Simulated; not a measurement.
# As2Ag2K4, r2SCAN: a self-consistent calculation at fixed positions

Program: an electronic-structure code (development build), plane waves with its own PAW datasets. The cell is a known structure type with other elements put in, at an estimated volume. It was generated, and needn't be a real material.

## Input

Lengths are in Å, energies in eV and positions fractional. Keys for the starting density, mixing and convergence are left out.

```yaml
crystal:
  lattice:
    - [5.023541, 3.938768, 0.0]
    - [5.023541, -3.938768, 0.0]
    - [0.0, 0.0, -6.106267]
  atoms:
    - { symbol: As, position: [0.24794, 0.75206, 0.75] }
    - { symbol: As, position: [0.75206, 0.24794, 0.25] }
    - { symbol: Ag, position: [0.5, 0.5, 0.0] }
    - { symbol: Ag, position: [0.5, 0.5, 0.5] }
    - { symbol: K, position: [0.69043, 0.96835, 0.75] }
    - { symbol: K, position: [0.30957, 0.03165, 0.25] }
    - { symbol: K, position: [0.96835, 0.69043, 0.25] }
    - { symbol: K, position: [0.03165, 0.30957, 0.75] }
kpoints:
  mp_grid: { grid: [3, 3, 3], shift: [0.0, 0.0, 0.0] }
magnetization:
  spin_polarized: false
scf:
  occupations: { method: fermi_dirac }
  lower_state_search: "off"
hamiltonian:
  pseudopotentials: { kind: paw }
  xc: r2scan
basis:
  ecutwfc: 500
```

## Result

- Free energy: -31110.9285 eV per cell, -3888.8661 eV per atom (its zero depends on the PAW datasets)
- Energy extrapolated to zero smearing: -31110.9284 eV per cell
- Valence electrons: 104
- k-points at the start of the run: 8
- Spin: not polarised

Electrons near each atom are the smooth valence density's integral over a sphere (radii in Å: As 1.40, Ag 1.40, K 1.40). The spheres may overlap, only waves up to 11 Å⁻¹ are summed, and the values aren't ionic charges.

| Atom | Electrons |
|---|---|
| As 1 | 14.11 |
| As 2 | 14.11 |
| Ag 3 | 18.13 |
| Ag 4 | 18.13 |
| K 5 | 7.83 |
| K 6 | 7.83 |
| K 7 | 7.83 |
| K 8 | 7.83 |

Long-wave Fourier components of the smooth valence density, as the integral over the cell of the density times exp(-iG·r), in electrons:

| h k l | d, Å | Re | Im |
|---|---|---|---|
| 0 1 0 | 6.199 | -24.7 | 0.00 |
| 1 0 0 | 6.199 | -24.7 | 0.00 |
| 1 1 0 | 5.024 | 43.5 | 0.00 |
| 0 1 1 | 4.350 | -15.2 | 0.00 |
| 0 1 -1 | 4.350 | 15.2 | 0.00 |
| 1 0 1 | 4.350 | 15.2 | 0.00 |
| 1 0 -1 | 4.350 | -15.2 | 0.00 |
| 1 -1 0 | 3.939 | 1.50 | 0.00 |
| 1 -1 1 | 3.310 | -20.9 | 0.00 |
| 1 -1 -1 | 3.310 | 20.9 | 0.00 |
| 0 2 0 | 3.100 | 7.31 | 0.00 |
| 2 0 0 | 3.100 | 7.31 | 0.00 |
| 1 2 0 | 3.082 | -38.6 | 0.00 |
| 2 1 0 | 3.082 | -38.6 | 0.00 |

This state isn't known to be the ground state.
